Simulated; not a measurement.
# EuSiS4Li2, a composed functional: a self-consistent calculation at fixed positions

Program: an electronic-structure code (development build), plane waves with its own PAW datasets. The cell is a known structure type with other elements put in, at an estimated volume. It was generated, and needn't be a real material.

## Input

Lengths are in Å, energies in eV and positions fractional. Keys for the starting density, mixing and convergence are left out.

```yaml
crystal:
  lattice:
    - [-3.297449, 3.297449, 3.877514]
    - [3.297449, -3.297449, 3.877514]
    - [3.297449, 3.297449, -3.877514]
  atoms:
    - { symbol: Eu, position: [0.0, 0.0, 0.0] }
    - { symbol: Si, position: [0.5, 0.5, 0.0] }
    - { symbol: S, position: [0.46722, 0.46722, 0.60724] }
    - { symbol: S, position: [0.53278, 0.14002, 0.0] }
    - { symbol: S, position: [0.85998, 0.85998, 0.39276] }
    - { symbol: S, position: [0.14002, 0.53278, 0.0] }
    - { symbol: Li, position: [0.75, 0.25, 0.5] }
    - { symbol: Li, position: [0.25, 0.75, 0.5] }
kpoints:
  mp_grid: { grid: [4, 4, 4], shift: [0.0, 0.0, 0.0] }
magnetization:
  spin_polarized: false
scf:
  occupations: { method: fermi_dirac }
  lower_state_search: "off"
hamiltonian:
  pseudopotentials: { kind: paw }
  xc: { exchange: { rpbe: 0.83, pbe: 0.17 }, correlation: lyp }
basis:
  ecutwfc: 420
```

## Result

- Free energy: -13446.1997 eV per cell, -1680.7750 eV per atom (its zero depends on the PAW datasets)
- Energy extrapolated to zero smearing: -13445.9638 eV per cell
- Valence electrons: 51
- k-points at the start of the run: 13
- Spin: not polarised

Electrons near each atom are the smooth valence density's integral over a sphere (radii in Å: Eu 1.40, Si 1.40, S 1.32, Li 1.40). The spheres may overlap, only waves up to 11 Å⁻¹ are summed, and the values aren't ionic charges.

| Atom | Electrons |
|---|---|
| Eu 1 | 14.70 |
| Si 2 | 3.64 |
| S 3 | 5.42 |
| S 4 | 5.42 |
| S 5 | 5.42 |
| S 6 | 5.42 |
| Li 7 | 2.79 |
| Li 8 | 2.79 |

Long-wave Fourier components of the smooth valence density, as its integral over the cell times exp(-iG·r), in electrons:

| h k l | d, Å | Re | Im |
|---|---|---|---|
| 0 1 0 | 5.024 | 7.80 | 0.00 |
| 0 1 -1 | 5.024 | 7.80 | 0.00 |
| 1 0 0 | 5.024 | 7.80 | 0.00 |
| 1 0 -1 | 5.024 | 7.80 | 0.00 |
| 0 0 1 | 4.663 | 12.4 | 0.00 |
| 1 -1 0 | 4.663 | 12.4 | 0.00 |
| 1 1 -1 | 3.877 | 2.09 | 0.00 |
| 1 -1 1 | 3.297 | 5.84 | 0.00 |
| 1 -1 -1 | 3.297 | 5.84 | 0.00 |
| 1 1 0 | 2.982 | 13.8 | 8.45 |
| 0 2 -1 | 2.982 | 13.8 | -8.45 |
| 1 1 -2 | 2.982 | 13.8 | 8.45 |
| 2 0 -1 | 2.982 | 13.8 | -8.45 |
| 0 1 1 | 2.757 | 9.53 | -4.74 |

A later search on this cell and these settings reached a state 9.8 meV per atom lower, so the state above isn't the ground state.
